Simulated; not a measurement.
# IrO6Ba2Sr, r2SCAN: a self-consistent calculation at fixed positions

Program: an electronic-structure code (development build), plane waves with its own PAW datasets. The cell is strained, with displaced atoms. It was generated, and needn't be a real material.

## Input

Lengths are in Å, energies in eV and positions fractional. Keys for the starting density, mixing and convergence are left out.

```yaml
crystal:
  lattice:
    - [6.212334, 0.045602, -0.04086]
    - [3.100667, 5.344222, -0.038384]
    - [3.040521, 1.761872, 4.936368]
  atoms:
    - { symbol: Ir, position: [0.507936, 0.440631, 0.466682] }
    - { symbol: O, position: [0.656766, 0.770622, 0.282783] }
    - { symbol: O, position: [0.273031, 0.733216, 0.737354] }
    - { symbol: O, position: [0.738896, 0.294136, 0.693693] }
    - { symbol: O, position: [0.27619, 0.254562, 0.738607] }
    - { symbol: O, position: [0.294953, 0.688071, 0.291257] }
    - { symbol: O, position: [0.693689, 0.285116, 0.25069] }
    - { symbol: Ba, position: [0.273835, 0.22465, 0.203413] }
    - { symbol: Ba, position: [0.792373, 0.747399, 0.689823] }
    - { symbol: Sr, position: [0.000317, 0.993515, 0.010302] }
kpoints:
  mp_grid: { grid: [4, 4, 4], shift: [0.5, 0.5, 0.5] }
magnetization:
  spin_polarized: false
scf:
  occupations: { method: methfessel_paxton, width: 0.1576 }
  lower_state_search: "off"
hamiltonian:
  pseudopotentials: { kind: paw }
  xc: r2scan
basis:
  ecutwfc: 500
```

## Result

- Free energy: -30845.9752 eV per cell, -3084.5975 eV per atom (its zero depends on the PAW datasets)
- Energy extrapolated to zero smearing: -30845.9738 eV per cell
- Valence electrons: 83
- k-points at the start of the run: 32
- Spin: not polarised

Electrons near each atom are the smooth valence density's integral over a sphere (radii in Å: Ir 1.40, O 0.95, Ba 1.40, Sr 1.40). The spheres may overlap, only waves up to 11 Å⁻¹ are summed, and the values aren't ionic charges.

| Atom | Electrons |
|---|---|
| Ir 1 | 17.65 |
| O 2 | 5.58 |
| O 3 | 5.57 |
| O 4 | 5.60 |
| O 5 | 5.73 |
| O 6 | 5.87 |
| O 7 | 6.06 |
| Ba 8 | 7.34 |
| Ba 9 | 7.32 |
| Sr 10 | 8.26 |

Long-wave Fourier components of the smooth valence density, as its integral over the cell times exp(-iG·r), in electrons:

| h k l | d, Å | Re | Im |
|---|---|---|---|
| 1 0 0 | 5.054 | -14.1 | -0.56 |
| 0 1 0 | 5.027 | -9.23 | -4.42 |
| 1 1 1 | 5.024 | -8.68 | -6.85 |
| 0 0 1 | 4.962 | -11.8 | -3.22 |
| 1 1 0 | 4.406 | 18.4 | 4.25 |
| 1 0 1 | 4.321 | 19.0 | 3.60 |
| 0 1 1 | 4.308 | 17.4 | 1.89 |
| 2 1 1 | 3.106 | 13.3 | 4.99 |
| 1 2 1 | 3.089 | 8.39 | 10.4 |
| 1 -1 0 | 3.072 | 12.3 | -4.01 |
| 1 0 -1 | 3.072 | 12.8 | -10.1 |
| 0 1 -1 | 3.064 | 13.9 | -0.40 |
| 1 1 2 | 3.029 | 9.66 | 8.33 |
| 2 2 1 | 2.657 | 4.79 | -5.41 |

This state isn't known to be the ground state.
